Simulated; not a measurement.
# Hg2S2GeLiAl, PBE with spin-orbit coupling: a self-consistent calculation at fixed positions

Program: an electronic-structure code (development build), plane waves with its own PAW datasets. The cell is a stack of two films. It was generated, and needn't be a real material.

## Input

Lengths are in Å, energies in eV and positions fractional. Keys for the starting density, mixing and convergence are left out.

```yaml
crystal:
  lattice:
    - [4.21694, -0.048739, -0.032386]
    - [2.06626, 3.601055, 0.007917]
    - [-0.082017, 0.070504, 10.623155]
  atoms:
    - { symbol: Hg, position: [0.603507, 0.523123, 0.1049] }
    - { symbol: Hg, position: [0.919847, 0.84695, 0.420246] }
    - { symbol: S, position: [0.90424, 0.857521, 0.18005] }
    - { symbol: S, position: [0.284558, 0.174624, 0.494248] }
    - { symbol: Ge, position: [0.185566, 0.165394, 0.944813] }
    - { symbol: Li, position: [0.17913, 0.125828, 0.71412] }
    - { symbol: Al, position: [0.90778, 0.776406, 0.835218] }
kpoints:
  mp_grid: { grid: [5, 5, 2], shift: [0.0, 0.0, 0.5] }
magnetization:
  noncollinear: true
  spin_orbit: true
scf:
  occupations: { method: fermi_dirac }
hamiltonian:
  pseudopotentials: { kind: paw_fr }
  xc: pbe
basis:
  ecutwfc: 420
```

## Result

- Free energy: -34548.9159 eV per cell, -4935.5594 eV per atom (its zero depends on the PAW datasets)
- Energy extrapolated to zero smearing: -34548.8688 eV per cell
- Valence electrons: 72
- k-points at the start of the run: 25
- Spin: spinor wavefunctions, with every site's spin moment under 0.01 μB

Electrons near each atom are the smooth valence density's integral over a sphere (radii in Å: Hg 1.40, S 1.32, Ge 1.40, Li 1.40, Al 1.40). The spheres may overlap, only waves up to 11 Å⁻¹ are summed, and the values aren't ionic charges.

| Atom | Electrons |
|---|---|
| Hg 1 | 18.63 |
| Hg 2 | 18.62 |
| S 3 | 5.35 |
| S 4 | 5.31 |
| Ge 5 | 12.91 |
| Li 6 | 2.84 |
| Al 7 | 1.93 |

Long-wave Fourier components of the smooth valence density, as its integral over the cell times exp(-iG·r), in electrons:

| h k l | d, Å | Re | Im |
|---|---|---|---|
| 0 0 1 | 10.621 | 8.47 | -16.6 |
| 0 0 2 | 5.311 | 21.4 | 3.01 |
| 1 0 0 | 3.681 | 9.17 | 2.91 |
| 0 1 0 | 3.624 | 4.72 | 3.54 |
| 1 1 0 | 3.608 | 1.01 | -3.19 |
| 0 0 3 | 3.541 | -7.40 | -18.8 |
| 1 0 -1 | 3.500 | -28.2 | -4.98 |
| 1 0 1 | 3.457 | 1.08 | -2.32 |
| 0 1 1 | 3.444 | -1.02 | -6.20 |
| 1 1 -1 | 3.423 | -3.70 | -15.0 |
| 0 1 -1 | 3.417 | -26.2 | -18.0 |
| 1 1 1 | 3.410 | 11.3 | -34.3 |
| 1 0 -2 | 3.054 | -4.94 | -23.7 |
| 0 1 2 | 3.012 | 2.67 | 16.4 |

This state isn't known to be the ground state.
